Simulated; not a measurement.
# Sb7Fe6, r2SCAN: a self-consistent calculation at fixed positions

Program: an electronic-structure code (development build), plane waves with its own PAW datasets. The cell is a crystal's, with a point defect. It was generated, and needn't be a real material.

## Input

Lengths are in Å, energies in eV and positions fractional. Keys for the starting density, mixing and convergence are left out.

```yaml
crystal:
  lattice:
    - [-4.437442, 4.474147, 4.157845]
    - [4.546236, -4.393126, 4.185617]
    - [4.242843, 4.198526, -4.076823]
  atoms:
    - { symbol: Sb, position: [0.164953, 0.173803, 0.166474] }
    - { symbol: Sb, position: [0.824981, 0.499152, 0.003181] }
    - { symbol: Sb, position: [0.491439, 0.989384, 0.313113] }
    - { symbol: Sb, position: [0.336378, 0.492241, 0.996317] }
    - { symbol: Sb, position: [0.669296, 0.66879, 0.665738] }
    - { symbol: Sb, position: [0.007451, 0.338594, 0.504394] }
    - { symbol: Sb, position: [0.509182, 0.016565, 0.842066] }
    - { symbol: Fe, position: [0.274228, 0.645906, 0.390402] }
    - { symbol: Fe, position: [0.373725, 0.248806, 0.6234] }
    - { symbol: Fe, position: [0.743196, 0.865082, 0.116133] }
    - { symbol: Fe, position: [0.128484, 0.753812, 0.871481] }
    - { symbol: Fe, position: [0.622797, 0.377475, 0.259476] }
    - { symbol: Fe, position: [0.888092, 0.131651, 0.758086] }
kpoints:
  mp_grid: { grid: [3, 3, 3], shift: [0.0, 0.0, 0.0] }
magnetization:
  spin_polarized: false
scf:
  occupations: { method: fermi_dirac }
  lower_state_search: "off"
hamiltonian:
  pseudopotentials: { kind: paw }
  xc: r2scan
basis:
  ecutwfc: 500
```

## Result

- Free energy: -72390.4702 eV per cell, -5568.4977 eV per atom (its zero depends on the PAW datasets)
- Energy extrapolated to zero smearing: -72390.0141 eV per cell
- Valence electrons: 201
- k-points at the start of the run: 14
- Spin: not polarised

Electrons near each atom are the smooth valence density's integral over a sphere (radii in Å: Sb 1.40, Fe 1.40). The spheres may overlap, only waves up to 11 Å⁻¹ are summed, and the values aren't ionic charges.

| Atom | Electrons |
|---|---|
| Sb 1 | 12.99 |
| Sb 2 | 12.97 |
| Sb 3 | 12.99 |
| Sb 4 | 13.00 |
| Sb 5 | 12.98 |
| Sb 6 | 12.97 |
| Sb 7 | 12.98 |
| Fe 8 | 15.15 |
| Fe 9 | 15.15 |
| Fe 10 | 15.15 |
| Fe 11 | 15.12 |
| Fe 12 | 15.18 |
| Fe 13 | 15.16 |

Long-wave Fourier components of the smooth valence density, as its integral over the cell times exp(-iG·r), in electrons:

| h k l | d, Å | Re | Im |
|---|---|---|---|
| 1 -1 0 | 6.311 | -3.60 | 10.8 |
| 0 1 0 | 6.127 | -6.63 | -10.6 |
| 1 0 0 | 6.070 | -15.7 | -1.08 |
| 0 0 1 | 6.033 | 14.0 | 1.06 |
| 1 0 -1 | 5.970 | 11.3 | -1.11 |
| 0 1 -1 | 5.950 | 7.02 | 9.50 |
| 1 -1 -1 | 4.390 | 6.30 | -9.89 |
| 1 -1 1 | 4.332 | 5.31 | -8.84 |
| 1 1 -1 | 4.170 | 6.14 | 10.4 |
| 1 -2 0 | 3.619 | -2.89 | 27.6 |
| 2 -1 0 | 3.583 | 3.49 | 27.4 |
| 2 -1 -1 | 3.579 | 11.3 | 10.3 |
| 1 -2 1 | 3.566 | -0.94 | -25.6 |
| 0 1 1 | 3.536 | 4.03 | 22.6 |

This state isn't known to be the ground state.
